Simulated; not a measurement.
# Ti4P4, r2SCAN: a self-consistent calculation at fixed positions

Program: an electronic-structure code (development build), plane waves with its own PAW datasets. The cell matches entry 9008969 of the Crystallography Open Database, at 1.044 times its volume per atom.

## Input

Lengths are in Å, energies in eV and positions fractional. Keys for the starting density, mixing and convergence are left out.

```yaml
crystal:
  lattice:
    - [3.563283, 0.0, 0.0]
    - [-1.781641, 3.085896, 0.0]
    - [0.0, 0.0, 11.918182]
  atoms:
    - { symbol: Ti, position: [0.33333, 0.66667, 0.125] }
    - { symbol: Ti, position: [0.66666, 0.33333, 0.625] }
    - { symbol: Ti, position: [0.33333, 0.66667, 0.375] }
    - { symbol: Ti, position: [0.66667, 0.33334, 0.875] }
    - { symbol: P, position: [0.0, 0.0, 0.0] }
    - { symbol: P, position: [0.0, 0.0, 0.5] }
    - { symbol: P, position: [0.66667, 0.33333, 0.25] }
    - { symbol: P, position: [0.33334, 0.66667, 0.75] }
kpoints:
  mp_grid: { grid: [6, 6, 2], shift: [0.0, 0.0, 0.0] }
magnetization:
  spin_polarized: false
scf:
  occupations: { method: methfessel_paxton, width: 0.2744 }
  lower_state_search: "off"
hamiltonian:
  pseudopotentials: { kind: paw }
  xc: r2scan
basis:
  ecutwfc: 500
```

## Result

- Free energy: -13064.2641 eV per cell, -1633.0330 eV per atom (its zero depends on the PAW datasets)
- Energy extrapolated to zero smearing: -13064.2621 eV per cell
- Valence electrons: 68
- k-points at the start of the run: 14
- Spin: not polarised

Electrons near each atom are the smooth valence density's integral over a sphere (radii in Å: Ti 1.40, P 1.39). The spheres may overlap, only waves up to 11 Å⁻¹ are summed, and the values aren't ionic charges.

| Atom | Electrons |
|---|---|
| Ti 1 | 10.95 |
| Ti 2 | 10.95 |
| Ti 3 | 10.95 |
| Ti 4 | 10.95 |
| P 5 | 4.80 |
| P 6 | 4.80 |
| P 7 | 4.80 |
| P 8 | 4.80 |

Long-wave Fourier components of the smooth valence density, as its integral over the cell times exp(-iG·r), in electrons:

| h k l | d, Å | Re | Im |
|---|---|---|---|
| 0 0 2 | 5.959 | -0.05 | 0.00 |
| 1 0 0 | 3.086 | -12.9 | 0.00 |
| 0 1 0 | 3.086 | -12.9 | 0.00 |
| 1 -1 0 | 3.086 | -12.9 | 0.00 |
| 1 0 1 | 2.987 | -14.6 | 0.00 |
| 1 0 -1 | 2.987 | 14.6 | 0.00 |
| 1 -1 1 | 2.987 | 14.6 | 0.00 |
| 1 -1 -1 | 2.987 | -14.6 | 0.00 |
| 0 1 1 | 2.987 | 14.6 | 0.00 |
| 0 1 -1 | 2.987 | -14.6 | 0.00 |
| 0 0 4 | 2.979 | -21.5 | 0.00 |
| 1 0 2 | 2.740 | 4.37 | 0.00 |
| 1 0 -2 | 2.740 | 4.37 | 0.00 |
| 0 1 2 | 2.740 | 4.37 | 0.00 |

This state isn't known to be the ground state.
